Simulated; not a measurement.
# Ag2Se4Al, PBE with spin-orbit coupling: a self-consistent calculation at fixed positions

Program: an electronic-structure code (development build), plane waves with its own PAW datasets. The cell is a crystal's, with a point defect. It was generated, and needn't be a real material.

## Input

Lengths are in Å, energies in eV and positions fractional. Keys for the starting density, mixing and convergence are left out.

```yaml
crystal:
  lattice:
    - [0.013668, 5.862925, -0.033221]
    - [5.954169, 0.013668, -0.057334]
    - [3.03566, 2.968277, -5.459259]
  atoms:
    - { symbol: Ag, position: [0.992735, 0.99961, 0.996063] }
    - { symbol: Ag, position: [0.709833, 0.209366, 0.547675] }
    - { symbol: Se, position: [0.386081, 0.39163, 0.75473] }
    - { symbol: Se, position: [0.631114, 0.115748, 0.239563] }
    - { symbol: Se, position: [0.886775, 0.797834, 0.72675] }
    - { symbol: Se, position: [0.155398, 0.621274, 0.239221] }
    - { symbol: Al, position: [0.464929, 0.476718, 0.035511] }
kpoints:
  mp_grid: { grid: [4, 4, 4], shift: [0.5, 0.5, 0.0] }
magnetization:
  noncollinear: true
  spin_orbit: true
scf:
  occupations: { method: fermi_dirac }
hamiltonian:
  pseudopotentials: { kind: paw_fr }
  xc: pbe
basis:
  ecutwfc: 420
```

## Result

- Free energy: -37600.8099 eV per cell, -5371.5443 eV per atom (its zero depends on the PAW datasets)
- Energy extrapolated to zero smearing: -37600.7036 eV per cell
- Valence electrons: 105
- k-points at the start of the run: 32
- Spin: spinor wavefunctions, with every site's spin moment under 0.01 μB

Electrons near each atom are the smooth valence density's integral over a sphere (radii in Å: Ag 1.40, Se 1.40, Al 1.40). The spheres may overlap, only waves up to 11 Å⁻¹ are summed, and the values aren't ionic charges.

| Atom | Electrons |
|---|---|
| Ag 1 | 18.07 |
| Ag 2 | 18.04 |
| Se 3 | 15.00 |
| Se 4 | 14.99 |
| Se 5 | 14.85 |
| Se 6 | 15.03 |
| Al 7 | 2.37 |

Long-wave Fourier components of the smooth valence density, as its integral over the cell times exp(-iG·r), in electrons:

| h k l | d, Å | Re | Im |
|---|---|---|---|
| 0 0 1 | 5.413 | 2.67 | 4.81 |
| 0 1 1 | 5.259 | 10.5 | 7.72 |
| 1 0 1 | 5.179 | 10.7 | -15.2 |
| 0 1 0 | 5.175 | 12.4 | -11.0 |
| 1 0 0 | 5.131 | 8.99 | 14.7 |
| 1 1 1 | 4.186 | 3.52 | -6.26 |
| 1 -1 0 | 4.168 | -0.59 | -1.56 |
| 1 1 2 | 3.346 | 33.8 | -43.1 |
| 1 -1 -1 | 3.311 | 15.1 | -38.4 |
| 1 -1 1 | 3.294 | 33.4 | 41.7 |
| 1 1 0 | 3.278 | 24.7 | 51.9 |
| 0 1 2 | 3.112 | 16.8 | -16.2 |
| 1 0 2 | 3.088 | 20.6 | 12.0 |
| 0 1 -1 | 3.060 | 7.99 | 14.2 |

This state isn't known to be the ground state.
